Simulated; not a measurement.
# KF3Co, a composed functional: a self-consistent calculation at fixed positions

Program: an electronic-structure code (development build), plane waves with its own PAW datasets. The cell matches entry 2310428 of the Crystallography Open Database, at 1.007 times its volume per atom.

## Input

Lengths are in Å, energies in eV and positions fractional. Keys for the starting density, mixing and convergence are left out.

```yaml
crystal:
  lattice:
    - [4.081048, 0.0, 0.0]
    - [0.0, 4.081048, 0.0]
    - [0.0, 0.0, 4.081048]
  atoms:
    - { symbol: K, position: [0.0, 0.0, 0.0] }
    - { symbol: F, position: [0.0, 0.5, 0.5] }
    - { symbol: F, position: [0.5, 0.0, 0.5] }
    - { symbol: F, position: [0.5, 0.5, 0.0] }
    - { symbol: Co, position: [0.5, 0.5, 0.5], spin: 3.0 }
kpoints:
  mp_grid: { grid: [5, 5, 5], shift: [0, 0, 0] }
magnetization:
  spin_polarized: true
scf:
  occupations: { method: fermi_dirac }
hamiltonian:
  pseudopotentials: { kind: paw }
  xc: { exchange: pbe, correlation: pbe, exx: { coeff: 0.3 } }
basis:
  ecutwfc: 420
```

## Result

- Free energy: -9093.2059 eV per cell, -1818.6412 eV per atom (its zero depends on the PAW datasets)
- Energy extrapolated to zero smearing: -9093.2059 eV per cell
- Valence electrons: 47
- k-points at the start of the run: 10
- Spin: collinear
- Total spin moment of the cell: about 3.0 μB

Electrons near each atom are the smooth valence density's integral over a sphere (radii in Å: K 1.40, F 0.96, Co 1.39). The spheres may overlap, only waves up to 11 Å⁻¹ are summed, and the values aren't ionic charges. The spin moments are the program's own, from other spheres that don't overlap.

| Atom | Electrons | Spin moment, μB |
|---|---|---|
| K 1 | 7.81 | 0.00 |
| F 2 | 6.77 | 0.05 |
| F 3 | 6.77 | 0.05 |
| F 4 | 6.77 | 0.05 |
| Co 5 | 16.40 | 2.68 |

Long-wave Fourier components of the smooth valence density, as its integral over the cell times exp(-iG·r), in electrons:

| h k l | d, Å | Re | Im |
|---|---|---|---|
| 0 0 1 | 4.081 | -13.9 | 0.00 |
| 0 1 0 | 4.081 | -13.9 | 0.00 |
| 1 0 0 | 4.081 | -13.9 | 0.00 |
| 0 1 1 | 2.886 | 11.6 | 0.00 |
| 0 1 -1 | 2.886 | 11.6 | 0.00 |
| 1 0 1 | 2.886 | 11.6 | 0.00 |
| 1 0 -1 | 2.886 | 11.6 | 0.00 |
| 1 1 0 | 2.886 | 11.6 | 0.00 |
| 1 -1 0 | 2.886 | 11.6 | 0.00 |
| 1 1 1 | 2.356 | 7.12 | 0.00 |
| 1 1 -1 | 2.356 | 7.12 | 0.00 |
| 1 -1 1 | 2.356 | 7.12 | 0.00 |
| 1 -1 -1 | 2.356 | 7.08 | 0.00 |
| 0 0 2 | 2.041 | 25.2 | 0.00 |

This state isn't known to be the ground state.
